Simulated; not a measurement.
# Tl4Zr2Se6, PBE: a self-consistent calculation at fixed positions

Program: an electronic-structure code (development build), plane waves with its own PAW datasets. The cell is a known structure type with other elements put in, at an estimated volume. It was generated, and needn't be a real material.

## Input

Lengths are in Å, energies in eV and positions fractional. Keys for the starting density, mixing and convergence are left out.

```yaml
crystal:
  lattice:
    - [8.126406, 0.0, 0.0]
    - [0.0, 3.865225, 0.0]
    - [-1.372524, 0.0, 10.459184]
  atoms:
    - { symbol: Tl, position: [0.06374, 0.25, 0.66029] }
    - { symbol: Tl, position: [0.93626, 0.75, 0.33971] }
    - { symbol: Tl, position: [0.75009, 0.25, 0.00227] }
    - { symbol: Tl, position: [0.24991, 0.75, 0.99773] }
    - { symbol: Zr, position: [0.41111, 0.25, 0.33548] }
    - { symbol: Zr, position: [0.58889, 0.75, 0.66452] }
    - { symbol: Se, position: [0.1362, 0.25, 0.1927] }
    - { symbol: Se, position: [0.8638, 0.75, 0.8073] }
    - { symbol: Se, position: [0.4565, 0.25, 0.7868] }
    - { symbol: Se, position: [0.5435, 0.75, 0.2132] }
    - { symbol: Se, position: [0.6888, 0.25, 0.51506] }
    - { symbol: Se, position: [0.3112, 0.75, 0.48494] }
kpoints:
  mp_grid: { grid: [3, 5, 2], shift: [0.0, 0.5, 0.0] }
magnetization:
  spin_polarized: false
scf:
  occupations: { method: gaussian, width: 0.0683 }
  lower_state_search: "off"
hamiltonian:
  pseudopotentials: { kind: paw }
  xc: pbe
basis:
  ecutwfc: 420
```

## Result

- Free energy: -86969.2716 eV per cell, -7247.4393 eV per atom (its zero depends on the PAW datasets)
- Energy extrapolated to zero smearing: -86969.2716 eV per cell
- Valence electrons: 172
- k-points at the start of the run: 12
- Spin: not polarised

Electrons near each atom are the smooth valence density's integral over a sphere (radii in Å: Tl 1.40, Zr 1.40, Se 1.40). The spheres may overlap, only waves up to 11 Å⁻¹ are summed, and the values aren't ionic charges.

| Atom | Electrons |
|---|---|
| Tl 1 | 11.17 |
| Tl 2 | 11.17 |
| Tl 3 | 11.18 |
| Tl 4 | 11.18 |
| Zr 5 | 10.06 |
| Zr 6 | 10.06 |
| Se 7 | 15.10 |
| Se 8 | 15.10 |
| Se 9 | 15.13 |
| Se 10 | 15.13 |
| Se 11 | 15.18 |
| Se 12 | 15.18 |

Long-wave Fourier components of the smooth valence density, as its integral over the cell times exp(-iG·r), in electrons:

| h k l | d, Å | Re | Im |
|---|---|---|---|
| 0 0 1 | 10.459 | -12.8 | 0.00 |
| 1 0 0 | 8.057 | -17.1 | 0.00 |
| 1 0 -1 | 6.827 | 26.3 | 0.00 |
| 1 0 1 | 6.016 | -7.91 | 0.00 |
| 0 0 2 | 5.230 | -15.6 | 0.00 |
| 1 0 -2 | 4.673 | 3.09 | 0.00 |
| 1 0 2 | 4.147 | -4.47 | 0.00 |
| 2 0 0 | 4.029 | 1.14 | 0.00 |
| 2 0 -1 | 3.935 | 6.83 | 0.00 |
| 0 1 1 | 3.626 | 4.73 | 0.00 |
| 0 1 -1 | 3.626 | -4.73 | 0.00 |
| 2 0 1 | 3.605 | -17.1 | 0.00 |
| 0 0 3 | 3.486 | -13.8 | 0.00 |
| 1 1 0 | 3.485 | 0.18 | 0.00 |

This state isn't known to be the ground state.
